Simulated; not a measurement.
# S6WSr2Ni, PBEsol: a self-consistent calculation at fixed positions

Program: an electronic-structure code (development build), plane waves with its own PAW datasets. The cell is a known structure type with other elements put in, at an estimated volume. It was generated, and needn't be a real material.

## Input

Lengths are in Å, energies in eV and positions fractional. Keys for the starting density, mixing and convergence are left out.

```yaml
crystal:
  lattice:
    - [0.0, 6.52332, 0.0]
    - [6.52332, 0.0, 0.0]
    - [3.26166, 3.26166, -4.64448]
  atoms:
    - { symbol: S, position: [0.227, 0.289, 0.0] }
    - { symbol: S, position: [0.289, 0.773, 0.0] }
    - { symbol: S, position: [0.773, 0.711, 0.0] }
    - { symbol: S, position: [0.711, 0.227, 0.0] }
    - { symbol: S, position: [0.255, 0.255, 0.49] }
    - { symbol: S, position: [0.745, 0.745, 0.51] }
    - { symbol: W, position: [0.5, 0.5, 0.0] }
    - { symbol: Sr, position: [0.75, 0.25, 0.5] }
    - { symbol: Sr, position: [0.25, 0.75, 0.5] }
    - { symbol: Ni, position: [0.0, 0.0, 0.0] }
kpoints:
  mp_grid: { grid: [4, 4, 4], shift: [0.0, 0.0, 0.0] }
magnetization:
  spin_polarized: false
scf:
  occupations: { method: fermi_dirac }
  lower_state_search: "off"
hamiltonian:
  pseudopotentials: { kind: paw }
  xc: pbesol
basis:
  ecutwfc: 420
```

## Result

- Free energy: -28364.0006 eV per cell, -2836.4001 eV per atom (its zero depends on the PAW datasets)
- Energy extrapolated to zero smearing: -28363.9052 eV per cell
- Valence electrons: 88
- k-points at the start of the run: 14
- Spin: not polarised

Electrons near each atom are the smooth valence density's integral over a sphere (radii in Å: S 1.32, W 1.40, Sr 1.40, Ni 1.38). The spheres may overlap, only waves up to 11 Å⁻¹ are summed, and the values aren't ionic charges.

| Atom | Electrons |
|---|---|
| S 1 | 5.50 |
| S 2 | 5.50 |
| S 3 | 5.50 |
| S 4 | 5.50 |
| S 5 | 5.49 |
| S 6 | 5.49 |
| W 7 | 13.07 |
| Sr 8 | 7.96 |
| Sr 9 | 7.96 |
| Ni 10 | 17.66 |

Long-wave Fourier components of the smooth valence density, as its integral over the cell times exp(-iG·r), in electrons:

| h k l | d, Å | Re | Im |
|---|---|---|---|
| 0 1 0 | 5.338 | 3.95 | 0.00 |
| 0 1 1 | 5.338 | 3.95 | 0.00 |
| 1 0 0 | 5.338 | 3.95 | 0.00 |
| 1 0 1 | 5.338 | 3.95 | 0.00 |
| 0 0 1 | 4.644 | 21.1 | 0.00 |
| 1 1 1 | 4.613 | 20.4 | 0.00 |
| 1 -1 0 | 4.613 | 20.4 | 0.00 |
| 1 1 0 | 3.273 | 25.6 | 0.00 |
| 1 1 2 | 3.273 | 25.6 | 0.00 |
| 1 -1 1 | 3.273 | 25.6 | 0.00 |
| 1 -1 -1 | 3.273 | 25.6 | 0.00 |
| 0 2 1 | 3.262 | 27.0 | 0.00 |
| 2 0 1 | 3.262 | 27.0 | 0.00 |
| 0 1 2 | 2.797 | 6.41 | 0.00 |

This state isn't known to be the ground state.
